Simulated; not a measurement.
# SnErAu, a composed functional: a self-consistent calculation at fixed positions

Program: an electronic-structure code (development build), plane waves with its own PAW datasets. The cell is strained, with displaced atoms. It was generated, and needn't be a real material.

## Input

Lengths are in Å, energies in eV and positions fractional. Keys for the starting density, mixing and convergence are left out.

```yaml
crystal:
  lattice:
    - [0.055084, 3.265107, 3.192479]
    - [3.31173, 0.003548, 3.244015]
    - [3.30697, 3.311884, 0.008307]
  atoms:
    - { symbol: Sn, position: [0.996777, 0.013451, 0.001434] }
    - { symbol: Er, position: [0.515639, 0.49261, 0.495956] }
    - { symbol: Au, position: [0.240703, 0.256963, 0.259524] }
kpoints:
  mp_grid: { grid: [5, 5, 5], shift: [0.5, 0.0, 0.5] }
magnetization:
  spin_polarized: false
scf:
  occupations: { method: fermi_dirac, width: 0.0566 }
  lower_state_search: "off"
hamiltonian:
  pseudopotentials: { kind: paw }
  xc:
    exchange: { pbe: { weight: 1.0, kappa: 0.649, mu: 0.2633 } }
    correlation: lyp
basis:
  ecutwfc: 420
```

## Result

- Free energy: -31371.8873 eV per cell, -10457.2958 eV per atom (its zero depends on the PAW datasets)
- Energy extrapolated to zero smearing: -31371.7622 eV per cell
- Valence electrons: 55
- k-points at the start of the run: 63
- Spin: not polarised

Electrons near each atom are the smooth valence density's integral over a sphere (radii in Å: Sn 1.40, Er 1.40, Au 1.40). The spheres may overlap, only waves up to 11 Å⁻¹ are summed, and the values aren't ionic charges.

| Atom | Electrons |
|---|---|
| Sn 1 | 12.43 |
| Er 2 | 20.16 |
| Au 3 | 18.14 |

Long-wave Fourier components of the smooth valence density, as its integral over the cell times exp(-iG·r), in electrons:

| h k l | d, Å | Re | Im |
|---|---|---|---|
| 1 1 1 | 3.790 | -6.22 | 13.6 |
| 0 1 0 | 3.786 | -7.46 | -15.5 |
| 0 0 1 | 3.777 | -7.66 | -14.4 |
| 1 0 0 | 3.706 | -5.90 | -11.9 |
| 1 0 1 | 3.286 | 11.5 | -1.01 |
| 0 1 1 | 3.281 | 11.6 | 1.59 |
| 1 1 0 | 3.213 | 11.4 | -1.53 |
| 1 1 2 | 2.340 | 27.2 | -1.46 |
| 1 2 1 | 2.317 | 26.8 | -1.52 |
| 0 1 -1 | 2.313 | 26.9 | -0.08 |
| 1 -1 0 | 2.304 | 26.6 | -0.17 |
| 2 1 1 | 2.282 | 26.4 | -1.67 |
| 1 0 -1 | 2.275 | 26.2 | -0.25 |
| 1 2 2 | 1.991 | -6.16 | -8.12 |

This state isn't known to be the ground state.
